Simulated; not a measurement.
# Ce2Rh4, a composed functional: a self-consistent calculation at fixed positions

Program: an electronic-structure code (development build), plane waves with its own PAW datasets. The cell is a known structure type with other elements put in, at an estimated volume. It was generated, and needn't be a real material.

## Input

Lengths are in Å, energies in eV and positions fractional. Keys for the starting density, mixing and convergence are left out.

```yaml
crystal:
  lattice:
    - [0.0, 3.644474, 3.644474]
    - [3.644474, 0.0, 3.644474]
    - [3.644474, 3.644474, 0.0]
  atoms:
    - { symbol: Ce, position: [0.0, 0.0, 0.0] }
    - { symbol: Ce, position: [0.25, 0.25, 0.25] }
    - { symbol: Rh, position: [0.625, 0.625, 0.625] }
    - { symbol: Rh, position: [0.125, 0.625, 0.625] }
    - { symbol: Rh, position: [0.625, 0.625, 0.125] }
    - { symbol: Rh, position: [0.625, 0.125, 0.625] }
kpoints:
  mp_grid: { grid: [3, 3, 3], shift: [0, 0, 0] }
magnetization:
  spin_polarized: false
scf:
  occupations: { method: cold, width: 0.0399 }
hamiltonian:
  pseudopotentials: { kind: paw }
  xc:
    exchange: pbe
    correlation: pbe
    exx: { coeff: 0.37, omega: 0.204 }
basis:
  ecutwfc: 420
```

## Result

The hybrid ran on the mesh above. Its free energy and density were then corrected to a 4×4×4 mesh, by adding the change that a PBE run showed between the two meshes.

- Free energy: -38787.2568 eV per cell, -6464.5428 eV per atom (its zero depends on the PAW datasets)
- Valence electrons: 92
- Spin: not polarised

Electrons near each atom are the smooth valence density's integral over a sphere (radii in Å: Ce 1.40, Rh 1.40). The spheres may overlap, only waves up to 11 Å⁻¹ are summed, and the values aren't ionic charges.

| Atom | Electrons |
|---|---|
| Ce 1 | 9.45 |
| Ce 2 | 9.45 |
| Rh 3 | 16.75 |
| Rh 4 | 16.75 |
| Rh 5 | 16.75 |
| Rh 6 | 16.75 |

Long-wave Fourier components of the smooth valence density, as its integral over the cell times exp(-iG·r), in electrons:

| h k l | d, Å | Re | Im |
|---|---|---|---|
| 0 1 0 | 4.208 | -11.9 | 11.9 |
| 1 0 0 | 4.208 | -11.9 | 11.9 |
| 0 0 1 | 4.208 | -11.9 | 11.9 |
| 1 1 1 | 4.208 | -11.9 | -11.9 |
| 0 1 1 | 3.644 | 0.00 | 0.03 |
| 1 2 1 | 2.577 | 6.24 | 0.00 |
| 1 -1 0 | 2.577 | 6.24 | 0.00 |
| 2 1 1 | 2.577 | 6.18 | 0.00 |
| 0 1 -1 | 2.577 | 6.20 | 0.00 |
| 1 0 -1 | 2.577 | 6.24 | 0.00 |
| 1 1 2 | 2.577 | 6.24 | 0.00 |
| 0 2 1 | 2.198 | 12.8 | 12.8 |
| 1 1 -1 | 2.198 | 12.8 | -12.8 |
| 1 2 0 | 2.198 | 12.8 | 12.8 |

This state isn't known to be the ground state.
